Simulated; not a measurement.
# Sb2Au2Eu2, r2SCAN +U: a self-consistent calculation at fixed positions

Program: an electronic-structure code (development build), plane waves with its own PAW datasets. The cell is disordered. It was generated, and needn't be a real material.

## Input

Lengths are in Å, energies in eV and positions fractional. Keys for the starting density, mixing and convergence are left out.

```yaml
crystal:
  lattice:
    - [5.106288, 1.283276, -1.487137]
    - [0.146006, 5.967507, 0.953383]
    - [-0.020128, -0.422903, 5.247544]
  atoms:
    - { symbol: Sb, position: [0.376246, 0.274358, 0.855656] }
    - { symbol: Sb, position: [0.170015, 0.449706, 0.319221] }
    - { symbol: Au, position: [0.603282, 0.094822, 0.419239] }
    - { symbol: Au, position: [0.902228, 0.602362, 0.752626] }
    - { symbol: Eu, position: [0.970744, 0.045287, 0.006097] }
    - { symbol: Eu, position: [0.574214, 0.663005, 0.144963] }
kpoints:
  mp_grid: { grid: [4, 3, 4], shift: [0.0, 0.0, 0.0] }
magnetization:
  spin_polarized: false
scf:
  occupations: { method: fermi_dirac, width: 0.0624 }
hamiltonian:
  pseudopotentials: { kind: paw }
  xc: r2scan
  hubbard:
    projectors: all-electron-ortho-atomic
    sites: [{ species: Eu, l: f, u_eff: 5.03 }]
basis:
  ecutwfc: 500
```

## Result

- Free energy: -56871.5200 eV per cell, -9478.5867 eV per atom (its zero depends on the PAW datasets)
- Energy extrapolated to zero smearing: -56871.4982 eV per cell
- Valence electrons: 102
- k-points at the start of the run: 26
- Spin: not polarised

Electrons near each atom are the smooth valence density's integral over a sphere (radii in Å: Sb 1.40, Au 1.40, Eu 1.40). The spheres may overlap, only waves up to 11 Å⁻¹ are summed, and the values aren't ionic charges.

| Atom | Electrons |
|---|---|
| Sb 1 | 13.30 |
| Sb 2 | 13.29 |
| Au 3 | 17.89 |
| Au 4 | 17.90 |
| Eu 5 | 14.60 |
| Eu 6 | 14.63 |

Eigenvalues of the Hubbard occupation matrices (for one spin):

- Eu 5 4f: 0.01 0.01 0.02 0.03 1.00 1.00 1.00
- Eu 6 4f: 0.01 0.01 0.02 0.03 1.00 1.00 1.00

Long-wave Fourier components of the smooth valence density, as its integral over the cell times exp(-iG·r), in electrons:

| h k l | d, Å | Re | Im |
|---|---|---|---|
| 0 1 0 | 5.842 | -7.47 | -7.89 |
| 1 0 0 | 5.070 | -1.29 | 8.19 |
| 0 0 1 | 4.976 | 10.0 | -4.22 |
| 1 1 0 | 4.402 | -21.6 | 18.1 |
| 1 0 -1 | 4.300 | 11.1 | -17.6 |
| 0 1 1 | 4.103 | 0.92 | 0.00 |
| 1 1 -1 | 3.602 | 17.4 | -6.33 |
| 0 1 -1 | 3.536 | -0.45 | 8.75 |
| 1 -1 0 | 3.434 | 7.48 | 2.48 |
| 1 -1 -1 | 3.339 | 0.98 | -3.25 |
| 1 0 1 | 3.094 | 4.73 | 9.45 |
| 1 1 1 | 3.058 | 10.1 | -24.0 |
| 0 2 0 | 2.921 | 9.75 | -27.2 |
| 1 2 0 | 2.852 | 42.4 | 5.98 |

This state isn't known to be the ground state.
